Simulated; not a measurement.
# S16Pt4P4Na4Se, BLYP: a self-consistent calculation at fixed positions

Program: an electronic-structure code (development build), plane waves with its own PAW datasets. The cell is a crystal's, with a point defect. It was generated, and needn't be a real material.

## Input

Lengths are in Å, energies in eV and positions fractional. Keys for the starting density, mixing and convergence are left out.

```yaml
crystal:
  lattice:
    - [-3.765622, 11.296544, 6.302577]
    - [7.531022, -0.000118, 7.8e-05]
    - [3.765387, 3.765274, -6.302287]
  atoms:
    - { symbol: S, position: [0.136355, 0.488294, 0.860286] }
    - { symbol: S, position: [0.656494, 0.479096, 0.386714] }
    - { symbol: S, position: [0.24147, 0.997376, 0.970597] }
    - { symbol: S, position: [0.753669, 0.001622, 0.453672] }
    - { symbol: S, position: [0.501969, 0.783174, 0.220372] }
    - { symbol: S, position: [0.992742, 0.794362, 0.715244] }
    - { symbol: S, position: [0.398497, 0.284019, 0.105441] }
    - { symbol: S, position: [0.900584, 0.287983, 0.627248] }
    - { symbol: S, position: [0.098608, 0.695236, 0.396021] }
    - { symbol: S, position: [0.60868, 0.718214, 0.891167] }
    - { symbol: S, position: [0.995771, 0.203394, 0.299545] }
    - { symbol: S, position: [0.500355, 0.204589, 0.788575] }
    - { symbol: S, position: [0.249941, 0.013474, 0.511789] }
    - { symbol: S, position: [0.757053, 0.006946, 0.02401] }
    - { symbol: S, position: [0.351169, 0.499034, 0.656002] }
    - { symbol: S, position: [0.845379, 0.50999, 0.147129] }
    - { symbol: Pt, position: [0.997586, 0.483584, 0.014464] }
    - { symbol: Pt, position: [0.497776, 0.508108, 0.488231] }
    - { symbol: Pt, position: [0.254071, 0.003283, 0.247702] }
    - { symbol: Pt, position: [0.75242, 0.994866, 0.732737] }
    - { symbol: P, position: [0.118614, 0.731529, 0.623536] }
    - { symbol: P, position: [0.621812, 0.738919, 0.11621] }
    - { symbol: P, position: [0.373758, 0.245948, 0.889314] }
    - { symbol: P, position: [0.889814, 0.262217, 0.379262] }
    - { symbol: Na, position: [0.117608, 0.245804, 0.614323] }
    - { symbol: Na, position: [0.627255, 0.25819, 0.142908] }
    - { symbol: Na, position: [0.372861, 0.746477, 0.887277] }
    - { symbol: Na, position: [0.877505, 0.73096, 0.381742] }
    - { symbol: Se, position: [0.039759, 0.857367, 0.061191] }
kpoints:
  mp_grid: { grid: [2, 3, 3], shift: [0.5, 0.0, 0.5] }
magnetization:
  spin_polarized: false
scf:
  occupations: { method: fermi_dirac }
  lower_state_search: "off"
hamiltonian:
  pseudopotentials: { kind: paw }
  xc: blyp
basis:
  ecutwfc: 420
```

## Result

- Free energy: -79189.4012 eV per cell, -2730.6690 eV per atom (its zero depends on the PAW datasets)
- Energy extrapolated to zero smearing: -79189.2801 eV per cell
- Valence electrons: 240
- k-points at the start of the run: 9
- Spin: not polarised

Electrons near each atom are the smooth valence density's integral over a sphere (radii in Å: S 1.32, Pt 1.40, P 1.39, Na 1.40, Se 1.40). The spheres may overlap, only waves up to 11 Å⁻¹ are summed, and the values aren't ionic charges.

| Atom | Electrons |
|---|---|
| S 1 | 5.52 |
| S 2 | 5.23 |
| S 3 | 5.55 |
| S 4 | 5.46 |
| S 5 | 5.57 |
| S 6 | 5.31 |
| S 7 | 5.67 |
| S 8 | 5.41 |
| S 9 | 5.53 |
| S 10 | 5.65 |
| S 11 | 5.75 |
| S 12 | 5.37 |
| S 13 | 5.48 |
| S 14 | 5.33 |
| S 15 | 5.42 |
| S 16 | 5.34 |
| Pt 17 | 16.99 |
| Pt 18 | 17.01 |
| Pt 19 | 17.19 |
| Pt 20 | 17.09 |
| P 21 | 5.37 |
| P 22 | 5.33 |
| P 23 | 5.67 |
| P 24 | 5.56 |
| Na 25 | 8.16 |
| Na 26 | 8.15 |
| Na 27 | 8.13 |
| Na 28 | 8.18 |
| Se 29 | 14.81 |

Long-wave Fourier components of the smooth valence density, as its integral over the cell times exp(-iG·r), in electrons:

| h k l | d, Å | Re | Im |
|---|---|---|---|
| 1 0 0 | 12.930 | 17.2 | -2.58 |
| 0 0 1 | 7.338 | 11.1 | -9.00 |
| 1 -1 0 | 6.508 | 6.59 | -11.8 |
| 0 1 1 | 6.508 | 11.3 | 8.94 |
| 0 1 0 | 6.465 | 7.41 | 9.23 |
| 2 0 0 | 6.465 | 14.1 | -4.23 |
| 1 -1 -1 | 6.465 | 14.6 | -12.7 |
| 1 0 1 | 6.465 | 8.64 | -9.86 |
| 1 0 -1 | 6.302 | 13.1 | -2.12 |
| 2 -1 0 | 5.325 | -65.7 | -11.8 |
| 1 1 1 | 5.325 | -56.4 | 1.40 |
| 1 1 0 | 5.256 | 9.29 | 4.88 |
| 2 -1 -1 | 5.256 | 8.39 | -11.2 |
| 2 0 1 | 4.924 | 8.31 | -9.71 |

This state isn't known to be the ground state.
